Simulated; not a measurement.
# Gd4Sn2Sb4, a composed functional: a self-consistent calculation at fixed positions

Program: an electronic-structure code (development build), plane waves with its own PAW datasets. The cell is a known structure type with other elements put in, then strained and with its atoms displaced. It was generated, and needn't be a real material.

## Input

Lengths are in Å, energies in eV and positions fractional. Keys for the starting density, mixing and convergence are left out.

```yaml
crystal:
  lattice:
    - [7.734426, 0.004127, -0.015845]
    - [0.004127, 7.729247, -0.000883]
    - [-0.009131, -0.000509, 4.464564]
  atoms:
    - { symbol: Gd, position: [0.189865, 0.669132, 0.504638] }
    - { symbol: Gd, position: [0.338724, 0.16926, 0.519157] }
    - { symbol: Gd, position: [0.804816, 0.315989, 0.48559] }
    - { symbol: Gd, position: [0.701542, 0.834159, 0.50363] }
    - { symbol: Sn, position: [0.984022, 0.000949, 0.992826] }
    - { symbol: Sn, position: [0.500535, 0.516886, 0.03691] }
    - { symbol: Sb, position: [0.36679, 0.868239, 0.960809] }
    - { symbol: Sb, position: [0.113218, 0.385497, 0.034757] }
    - { symbol: Sb, position: [0.614529, 0.104367, 0.005962] }
    - { symbol: Sb, position: [0.861631, 0.62197, 0.022667] }
kpoints:
  mp_grid: { grid: [3, 3, 4], shift: [0.5, 0.0, 0.5] }
magnetization:
  spin_polarized: false
scf:
  occupations: { method: cold, width: 0.0514 }
hamiltonian:
  pseudopotentials: { kind: paw }
  xc: { exchange: r2scan, correlation: pbe }
basis:
  ecutwfc: 500
```

## Result

- Free energy: -75427.0748 eV per cell, -7542.7075 eV per atom (its zero depends on the PAW datasets)
- Energy extrapolated to zero smearing: -75427.0742 eV per cell
- Valence electrons: 160
- k-points at the start of the run: 18
- Spin: not polarised

Electrons near each atom are the smooth valence density's integral over a sphere (radii in Å: Gd 1.40, Sn 1.40, Sb 1.40). The spheres may overlap, only waves up to 11 Å⁻¹ are summed, and the values aren't ionic charges.

| Atom | Electrons |
|---|---|
| Gd 1 | 15.91 |
| Gd 2 | 15.88 |
| Gd 3 | 15.88 |
| Gd 4 | 15.93 |
| Sn 5 | 12.23 |
| Sn 6 | 12.24 |
| Sb 7 | 13.37 |
| Sb 8 | 13.30 |
| Sb 9 | 13.40 |
| Sb 10 | 13.36 |

Long-wave Fourier components of the smooth valence density, as its integral over the cell times exp(-iG·r), in electrons:

| h k l | d, Å | Re | Im |
|---|---|---|---|
| 1 0 0 | 7.734 | -2.32 | 3.62 |
| 0 1 0 | 7.729 | 1.68 | 2.62 |
| 1 1 0 | 5.470 | -12.3 | 3.64 |
| 1 -1 0 | 5.464 | -15.2 | 1.94 |
| 0 0 1 | 4.465 | 11.8 | -2.61 |
| 1 0 -1 | 3.873 | -2.78 | 2.73 |
| 2 0 0 | 3.867 | -15.3 | 5.43 |
| 0 1 -1 | 3.866 | 1.75 | -5.10 |
| 0 1 1 | 3.866 | -3.66 | 11.2 |
| 0 2 0 | 3.865 | -4.90 | -3.11 |
| 1 0 1 | 3.860 | 5.73 | -2.56 |
| 1 1 -1 | 3.464 | 3.42 | -5.25 |
| 1 -1 -1 | 3.462 | 5.59 | 4.91 |
| 2 1 0 | 3.460 | 3.01 | -2.08 |

This state isn't known to be the ground state.
